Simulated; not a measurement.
# La6Ge6As4, a composed functional: a self-consistent calculation at fixed positions

Program: an electronic-structure code (development build), plane waves with its own PAW datasets. The cell is a known structure type with other elements put in, then strained and with its atoms displaced. It was generated, and needn't be a real material.

## Input

Lengths are in Å, energies in eV and positions fractional. Keys for the starting density, mixing and convergence are left out.

```yaml
crystal:
  lattice:
    - [-0.053671, 4.133488, -0.012455]
    - [8.645309, -2.182255, -0.105388]
    - [1.533128, 0.012252, -10.415086]
  atoms:
    - { symbol: La, position: [0.676791, 0.356354, 0.848265] }
    - { symbol: La, position: [0.310221, 0.641261, 0.145516] }
    - { symbol: Ge, position: [0.105057, 0.195943, 0.716183] }
    - { symbol: Ge, position: [0.91841, 0.796589, 0.285338] }
    - { symbol: La, position: [0.500472, 0.938241, 0.835262] }
    - { symbol: La, position: [0.538155, 0.055146, 0.174525] }
    - { symbol: La, position: [0.39079, 0.780535, 0.487159] }
    - { symbol: La, position: [0.600132, 0.20011, 0.520071] }
    - { symbol: Ge, position: [0.944608, 0.963534, 0.615594] }
    - { symbol: Ge, position: [0.020181, 0.056223, 0.382064] }
    - { symbol: As, position: [0.28322, 0.600735, 0.876503] }
    - { symbol: As, position: [0.72326, 0.409668, 0.124349] }
    - { symbol: Ge, position: [0.052432, 0.128121, 0.959828] }
    - { symbol: Ge, position: [0.91661, 0.862631, 0.053849] }
    - { symbol: As, position: [0.798411, 0.554975, 0.600737] }
    - { symbol: As, position: [0.191722, 0.447211, 0.389876] }
kpoints:
  mp_grid: { grid: [5, 2, 2], shift: [0.0, 0.5, 0.0] }
magnetization:
  spin_polarized: false
scf:
  occupations: { method: fermi_dirac, width: 0.0297 }
  lower_state_search: "off"
hamiltonian:
  pseudopotentials: { kind: paw }
  xc:
    exchange: { pbe: { weight: 1.0, kappa: 0.839, mu: 0.2042 } }
    correlation: { pbe: { weight: 1.0, beta: 0.055 } }
basis:
  ecutwfc: 420
```

## Result

- Free energy: -82610.2374 eV per cell, -5163.1398 eV per atom (its zero depends on the PAW datasets)
- Energy extrapolated to zero smearing: -82610.2207 eV per cell
- Valence electrons: 210
- k-points at the start of the run: 10
- Spin: not polarised

Electrons near each atom are the smooth valence density's integral over a sphere (radii in Å: La 1.40, Ge 1.40, As 1.40). The spheres may overlap, only waves up to 11 Å⁻¹ are summed, and the values aren't ionic charges.

| Atom | Electrons |
|---|---|
| La 1 | 8.39 |
| La 2 | 8.46 |
| Ge 3 | 13.28 |
| Ge 4 | 13.24 |
| La 5 | 8.37 |
| La 6 | 8.39 |
| La 7 | 8.37 |
| La 8 | 8.38 |
| Ge 9 | 13.30 |
| Ge 10 | 13.20 |
| As 11 | 14.02 |
| As 12 | 13.99 |
| Ge 13 | 13.29 |
| Ge 14 | 13.37 |
| As 15 | 13.94 |
| As 16 | 13.88 |

Long-wave Fourier components of the smooth valence density, as its integral over the cell times exp(-iG·r), in electrons:

| h k l | d, Å | Re | Im |
|---|---|---|---|
| 0 0 1 | 10.394 | -0.56 | -1.58 |
| 0 1 0 | 8.508 | 11.8 | 0.67 |
| 0 1 1 | 7.164 | 13.2 | 2.70 |
| 0 1 -1 | 6.125 | -16.9 | 0.60 |
| 0 0 2 | 5.197 | 9.60 | -1.52 |
| 0 1 2 | 4.785 | 6.21 | -0.20 |
| 0 2 0 | 4.254 | 21.4 | -5.29 |
| 0 2 1 | 4.176 | 12.7 | 2.55 |
| 0 1 -2 | 4.152 | -1.95 | 1.87 |
| 1 -1 0 | 4.041 | 23.8 | 5.28 |
| 1 0 0 | 3.991 | 37.4 | 4.31 |
| 1 -1 -1 | 3.807 | 2.43 | -1.14 |
| 1 0 1 | 3.781 | -3.18 | -3.15 |
| 0 2 -1 | 3.735 | -27.7 | 3.02 |

This state isn't known to be the ground state.
